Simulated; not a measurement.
# IrCeIn2, PBEsol with spin-orbit coupling: a self-consistent calculation at fixed positions

Program: an electronic-structure code (development build), plane waves with its own PAW datasets. The cell is a known structure type with other elements put in, at an estimated volume. It was generated, and needn't be a real material.

## Input

Lengths are in Å, energies in eV and positions fractional. Keys for the starting density, mixing and convergence are left out.

```yaml
crystal:
  lattice:
    - [0.0, 3.471118, 3.471118]
    - [3.471118, 0.0, 3.471118]
    - [3.471118, 3.471118, 0.0]
  atoms:
    - { symbol: Ir, position: [0.0, 0.0, 0.0], spin: 1, spin_axis: [-0.54651, 0.69485, -0.46744] }
    - { symbol: Ce, position: [0.5, 0.5, 0.5], spin: 1, spin_axis: [-0.54651, 0.69485, -0.46744] }
    - { symbol: In, position: [0.25, 0.25, 0.25] }
    - { symbol: In, position: [0.75, 0.75, 0.75] }
kpoints:
  mp_grid: { grid: [5, 5, 5], shift: [0.0, 0.0, 0.0] }
magnetization:
  noncollinear: true
  spin_orbit: true
scf:
  occupations: { method: fermi_dirac }
hamiltonian:
  pseudopotentials: { kind: paw_fr }
  xc: pbesol
basis:
  ecutwfc: 420
```

## Result

- Free energy: -29376.5252 eV per cell, -7344.1313 eV per atom (its zero depends on the PAW datasets)
- Energy extrapolated to zero smearing: -29376.4477 eV per cell
- Valence electrons: 55
- k-points at the start of the run: 63
- Spin: spinor wavefunctions
- Total spin moment of the cell: about (-0.3, 0.3, -0.2) μB

Electrons near each atom are the smooth valence density's integral over a sphere (radii in Å: Ir 1.40, Ce 1.40, In 1.40). The spheres may overlap, only waves up to 11 Å⁻¹ are summed, and the values aren't ionic charges. The spin moments are the program's own, under a smooth weight round each atom that overlaps its neighbours', so an atom can show some of a neighbour's spin and they needn't add up to the total.

| Atom | Electrons | Spin moment (x, y, z), μB |
|---|---|---|
| Ir 1 | 15.71 | 0.01, -0.01, 0.01 |
| Ce 2 | 9.50 | -0.24, 0.30, -0.21 |
| In 3 | 11.65 | 0.00, 0.01, 0.00 |
| In 4 | 11.65 | 0.00, 0.01, 0.00 |

Long-wave Fourier components of the smooth valence density, as the integral over the cell of the density times exp(-iG·r), in electrons:

| h k l | d, Å | Re | Im |
|---|---|---|---|
| 0 0 1 | 4.008 | 5.74 | 0.00 |
| 0 1 0 | 4.008 | 5.74 | 0.00 |
| 1 0 0 | 4.008 | 5.74 | 0.00 |
| 1 1 1 | 4.008 | 5.74 | 0.00 |
| 1 2 1 | 2.454 | 23.1 | 0.00 |
| 2 1 1 | 2.454 | 23.1 | 0.00 |
| 0 1 -1 | 2.454 | 23.1 | 0.00 |
| 1 0 -1 | 2.454 | 23.1 | 0.00 |
| 1 1 2 | 2.454 | 23.1 | 0.00 |
| 1 -1 0 | 2.454 | 23.1 | 0.00 |
| 0 1 2 | 2.093 | 4.21 | 0.00 |
| 0 2 1 | 2.093 | 4.21 | 0.00 |
| 1 0 2 | 2.093 | 4.21 | 0.00 |
| 1 1 -1 | 2.093 | 4.21 | 0.00 |

This state isn't known to be the ground state. An open f shell has many self-consistent states, and a run often ends in a higher one.
